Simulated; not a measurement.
# Si2H4Sm, PBE: a self-consistent calculation at fixed positions

Program: an electronic-structure code (development build), plane waves with its own PAW datasets. The cell is a stack of two films. It was generated, and needn't be a real material.

## Input

Lengths are in Å, energies in eV and positions fractional. Keys for the starting density, mixing and convergence are left out.

```yaml
crystal:
  lattice:
    - [3.800969, 0.014513, -0.009651]
    - [-1.913052, -3.288765, -0.014806]
    - [-0.022914, 0.05382, 9.085389]
  atoms:
    - { symbol: Si, position: [0.178252, 0.794186, 0.349486] }
    - { symbol: Si, position: [0.794313, 0.103962, 0.226067] }
    - { symbol: H, position: [0.096044, 0.783164, 0.508802] }
    - { symbol: H, position: [0.813282, 0.051475, 0.110453] }
    - { symbol: Sm, position: [0.496893, 0.775395, 0.658782] }
    - { symbol: H, position: [0.111507, 0.052409, 0.749114] }
    - { symbol: H, position: [0.421495, 0.727001, 0.930318] }
kpoints:
  mp_grid: { grid: [6, 6, 2], shift: [0.0, 0.0, 0.5] }
magnetization:
  spin_polarized: false
scf:
  occupations: { method: fermi_dirac }
  lower_state_search: "off"
hamiltonian:
  pseudopotentials: { kind: paw }
  xc: pbe
basis:
  ecutwfc: 420
```

## Result

- Free energy: -9569.9543 eV per cell, -1367.1363 eV per atom (its zero depends on the PAW datasets)
- Energy extrapolated to zero smearing: -9569.5621 eV per cell
- Valence electrons: 28
- k-points at the start of the run: 36
- Spin: not polarised

Electrons near each atom are the smooth valence density's integral over a sphere (radii in Å: Si 1.40, H 0.66, Sm 1.40). The spheres may overlap, only waves up to 11 Å⁻¹ are summed, and the values aren't ionic charges.

| Atom | Electrons |
|---|---|
| Si 1 | 3.59 |
| Si 2 | 3.88 |
| H 3 | 0.77 |
| H 4 | 0.98 |
| Sm 5 | 13.72 |
| H 6 | 0.64 |
| H 7 | 0.55 |

Long-wave Fourier components of the smooth valence density, as its integral over the cell times exp(-iG·r), in electrons:

| h k l | d, Å | Re | Im |
|---|---|---|---|
| 0 0 1 | 9.085 | -8.69 | 6.92 |
| 0 0 2 | 4.542 | -6.98 | -9.23 |
| 1 -1 0 | 3.300 | -2.93 | 10.2 |
| 0 1 0 | 3.281 | 4.54 | 10.8 |
| 1 0 0 | 3.278 | -7.56 | -0.82 |
| 1 -1 1 | 3.103 | -5.03 | -1.96 |
| 1 -1 -1 | 3.100 | 7.88 | -2.70 |
| 0 1 -1 | 3.098 | 6.95 | -6.07 |
| 1 0 -1 | 3.094 | 2.04 | 9.60 |
| 0 1 1 | 3.074 | -8.03 | -5.44 |
| 1 0 1 | 3.073 | 5.24 | -6.56 |
| 0 0 3 | 3.028 | 8.66 | 1.72 |
| 0 1 -2 | 2.675 | -7.22 | 0.16 |
| 1 -1 2 | 2.672 | 7.58 | -2.89 |

This state isn't known to be the ground state.
